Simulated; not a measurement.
# Li2PbGeSe4, a composed functional: a self-consistent calculation at fixed positions

Program: an electronic-structure code (development build), plane waves with its own PAW datasets. The cell is a known structure type with other elements put in, then strained and with its atoms displaced. It was generated, and needn't be a real material.

## Input

Lengths are in Å, energies in eV and positions fractional. Keys for the starting density, mixing and convergence are left out.

```yaml
crystal:
  lattice:
    - [-3.327076, 3.296976, 4.075843]
    - [3.415445, -3.41857, 4.251285]
    - [3.284573, 3.376068, -4.177445]
  atoms:
    - { symbol: Li, position: [0.732371, 0.228162, 0.494798] }
    - { symbol: Li, position: [0.254865, 0.732679, 0.476841] }
    - { symbol: Pb, position: [0.48972, 0.505836, 0.00228] }
    - { symbol: Ge, position: [0.963878, 0.017617, 0.983697] }
    - { symbol: Se, position: [0.345497, 0.346704, 0.393444] }
    - { symbol: Se, position: [0.657113, 0.045561, 0.980295] }
    - { symbol: Se, position: [0.961918, 0.975181, 0.635775] }
    - { symbol: Se, position: [0.049833, 0.655419, 0.982733] }
kpoints:
  mp_grid: { grid: [4, 4, 4], shift: [0.0, 0.5, 0.5] }
magnetization:
  spin_polarized: false
scf:
  occupations: { method: cold, width: 0.0589 }
  lower_state_search: "off"
hamiltonian:
  pseudopotentials: { kind: paw }
  xc: { exchange: r2scan, correlation: pbe }
basis:
  ecutwfc: 500
```

## Result

- Free energy: -38546.9785 eV per cell, -4818.3723 eV per atom (its zero depends on the PAW datasets)
- Energy extrapolated to zero smearing: -38546.9785 eV per cell
- Valence electrons: 98
- k-points at the start of the run: 32
- Spin: not polarised

Electrons near each atom are the smooth valence density's integral over a sphere (radii in Å: Li 1.40, Pb 1.40, Ge 1.40, Se 1.40). The spheres may overlap, only waves up to 11 Å⁻¹ are summed, and the values aren't ionic charges.

| Atom | Electrons |
|---|---|
| Li 1 | 2.74 |
| Li 2 | 2.74 |
| Pb 3 | 11.73 |
| Ge 4 | 14.13 |
| Se 5 | 15.19 |
| Se 6 | 15.63 |
| Se 7 | 15.39 |
| Se 8 | 15.12 |

Long-wave Fourier components of the smooth valence density, as its integral over the cell times exp(-iG·r), in electrons:

| h k l | d, Å | Re | Im |
|---|---|---|---|
| 0 1 -1 | 5.282 | 12.7 | -3.27 |
| 0 1 0 | 5.274 | 12.5 | -2.58 |
| 1 0 -1 | 5.165 | 15.1 | -0.87 |
| 1 0 0 | 5.131 | 11.8 | 1.09 |
| 1 -1 0 | 4.756 | 22.8 | 6.90 |
| 0 0 1 | 4.698 | 24.7 | 5.57 |
| 1 1 -1 | 4.161 | 3.98 | 1.12 |
| 1 -1 -1 | 3.349 | -12.2 | 2.85 |
| 1 -1 1 | 3.335 | -14.5 | 4.07 |
| 0 2 -1 | 3.190 | 16.4 | -41.7 |
| 1 1 -2 | 3.124 | 23.5 | 37.9 |
| 1 1 0 | 3.106 | 21.1 | 38.2 |
| 2 0 -1 | 3.077 | 17.1 | -34.2 |
| 1 -2 0 | 2.859 | -4.40 | 25.9 |

This state isn't known to be the ground state.
